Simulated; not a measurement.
# B7P7, a composed functional: a self-consistent calculation at fixed positions

Program: an electronic-structure code (development build), plane waves with its own PAW datasets. The cell is a slab in vacuum. It was generated, and needn't be a real material.

## Input

Lengths are in Å, energies in eV and positions fractional. Keys for the starting density, mixing and convergence are left out.

```yaml
crystal:
  lattice:
    - [3.214392, 0.0, 0.0]
    - [0.052256, -3.233978, 0.0]
    - [0.0, 0.0, 31.87432254]
  atoms:
    - { symbol: B, position: [0.158471, 0.906103, 0.26667234] }
    - { symbol: B, position: [0.601317, 0.391919, 0.33433842] }
    - { symbol: B, position: [0.109954, 0.904542, 0.4121309] }
    - { symbol: B, position: [0.550774, 0.40549, 0.47813828] }
    - { symbol: B, position: [0.081459, 0.884059, 0.55259676] }
    - { symbol: B, position: [0.571142, 0.413744, 0.62444806] }
    - { symbol: B, position: [0.040935, 0.942636, 0.69633178] }
    - { symbol: P, position: [0.607036, 0.906405, 0.30443274] }
    - { symbol: P, position: [0.070933, 0.384007, 0.37332099] }
    - { symbol: P, position: [0.623336, 0.889164, 0.44510368] }
    - { symbol: P, position: [0.051937, 0.38765, 0.51729576] }
    - { symbol: P, position: [0.512955, 0.948163, 0.58715586] }
    - { symbol: P, position: [0.069248, 0.405525, 0.65921525] }
    - { symbol: P, position: [0.516675, 0.934059, 0.73332767] }
kpoints:
  mp_grid: { grid: [6, 6, 1], shift: [0.0, 0.0, 0.0] }
magnetization:
  spin_polarized: false
scf:
  occupations: { method: fermi_dirac, width: 0.0251 }
  lower_state_search: "off"
hamiltonian:
  pseudopotentials: { kind: paw }
  xc: { exchange: { slater: 0.36, b88: 0.64 }, correlation: pbe }
efield:
  axis: 3
  dipole_correction: true
  amplitude: -0.204
basis:
  ecutwfc: 420
```

## Result

- Free energy: -6257.4891 eV per cell, -446.9635 eV per atom (its zero depends on the PAW datasets)
- Energy extrapolated to zero smearing: -6257.4853 eV per cell
- Valence electrons: 56
- k-points at the start of the run: 20
- Spin: not polarised

Electrons near each atom are the smooth valence density's integral over a sphere (radii in Å: B 1.15, P 1.39). The spheres may overlap, only waves up to 11 Å⁻¹ are summed, and the values aren't ionic charges.

| Atom | Electrons |
|---|---|
| B 1 | 2.49 |
| B 2 | 3.31 |
| B 3 | 3.23 |
| B 4 | 3.19 |
| B 5 | 3.32 |
| B 6 | 3.21 |
| B 7 | 3.15 |
| P 8 | 5.28 |
| P 9 | 4.97 |
| P 10 | 5.30 |
| P 11 | 5.06 |
| P 12 | 5.17 |
| P 13 | 5.11 |
| P 14 | 4.42 |

Long-wave Fourier components of the smooth valence density, as its integral over the cell times exp(-iG·r), in electrons:

| h k l | d, Å | Re | Im |
|---|---|---|---|
| 0 0 1 | 31.874 | -35.3 | 0.74 |
| 0 0 2 | 15.937 | -0.06 | 0.23 |
| 0 0 3 | 10.625 | 11.0 | -0.86 |
| 0 0 4 | 7.969 | 0.21 | -0.29 |
| 0 0 5 | 6.375 | -5.98 | 0.82 |
| 0 0 6 | 5.312 | -0.14 | 0.63 |
| 0 0 7 | 4.553 | 4.03 | -1.49 |
| 0 0 8 | 3.984 | -0.93 | 0.14 |
| 0 0 9 | 3.542 | -1.17 | 1.15 |
| 0 1 0 | 3.234 | 3.54 | 0.71 |
| 0 1 1 | 3.217 | 0.09 | 0.93 |
| 0 1 -1 | 3.217 | -0.82 | 0.11 |
| 1 0 0 | 3.214 | -0.80 | -0.57 |
| 1 0 1 | 3.198 | 0.69 | 0.32 |

This state isn't known to be the ground state.
